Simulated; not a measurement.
# Rb3Au3Sb2, r2SCAN: a self-consistent calculation at fixed positions

Program: an electronic-structure code (development build), plane waves with its own PAW datasets. The cell matches entry 1510512 of the Crystallography Open Database, at 1.044 times its volume per atom.

## Input

Lengths are in Å, energies in eV and positions fractional. Keys for the starting density, mixing and convergence are left out.

```yaml
crystal:
  lattice:
    - [3.26828, 5.660825, 0.0]
    - [-3.26828, 5.660825, 0.0]
    - [-3.26828, 1.886938, 7.334988]
  atoms:
    - { symbol: Rb, position: [0.5, 0.0, 0.5] }
    - { symbol: Rb, position: [0.0813, 0.8374, 0.2439] }
    - { symbol: Rb, position: [0.9187, 0.1626, 0.7561] }
    - { symbol: Au, position: [0.5, 0.5, 0.0] }
    - { symbol: Au, position: [0.0, 0.5, 0.0] }
    - { symbol: Au, position: [0.5, 0.0, 0.0] }
    - { symbol: Sb, position: [0.2471, 0.5058, 0.7413] }
    - { symbol: Sb, position: [0.7529, 0.4942, 0.2587] }
kpoints:
  mp_grid: { grid: [4, 4, 3], shift: [0.0, 0.0, 0.0] }
magnetization:
  spin_polarized: false
scf:
  occupations: { method: methfessel_paxton, width: 0.0478 }
  lower_state_search: "off"
hamiltonian:
  pseudopotentials: { kind: paw }
  xc: r2scan
basis:
  ecutwfc: 500
```

## Result

- Free energy: -62327.1548 eV per cell, -7790.8944 eV per atom (its zero depends on the PAW datasets)
- Energy extrapolated to zero smearing: -62327.1548 eV per cell
- Valence electrons: 114
- k-points at the start of the run: 17
- Spin: not polarised

Electrons near each atom are the smooth valence density's integral over a sphere (radii in Å: Rb 1.40, Au 1.40, Sb 1.40). The spheres may overlap, only waves up to 11 Å⁻¹ are summed, and the values aren't ionic charges.

| Atom | Electrons |
|---|---|
| Rb 1 | 7.44 |
| Rb 2 | 7.47 |
| Rb 3 | 7.47 |
| Au 4 | 17.85 |
| Au 5 | 17.85 |
| Au 6 | 17.85 |
| Sb 7 | 13.23 |
| Sb 8 | 13.23 |

Long-wave Fourier components of the smooth valence density, as its integral over the cell times exp(-iG·r), in electrons:

| h k l | d, Å | Re | Im |
|---|---|---|---|
| 0 0 1 | 7.335 | 43.9 | 0.00 |
| 0 1 1 | 5.482 | -10.8 | 0.00 |
| 1 0 0 | 5.482 | -10.8 | 0.00 |
| 1 1 0 | 5.482 | -10.8 | 0.00 |
| 1 0 -1 | 5.034 | -27.1 | 0.00 |
| 1 1 1 | 5.034 | -27.1 | 0.00 |
| 0 1 0 | 5.034 | -27.1 | 0.00 |
| 0 1 2 | 3.945 | 7.77 | 0.00 |
| 1 0 1 | 3.945 | 7.77 | 0.00 |
| 1 1 -1 | 3.945 | 7.77 | 0.00 |
| 0 0 2 | 3.667 | 15.1 | 0.00 |
| 1 0 -2 | 3.474 | -24.2 | 0.00 |
| 0 1 -1 | 3.474 | -24.2 | 0.00 |
| 1 1 2 | 3.474 | -24.2 | 0.00 |

This state isn't known to be the ground state.
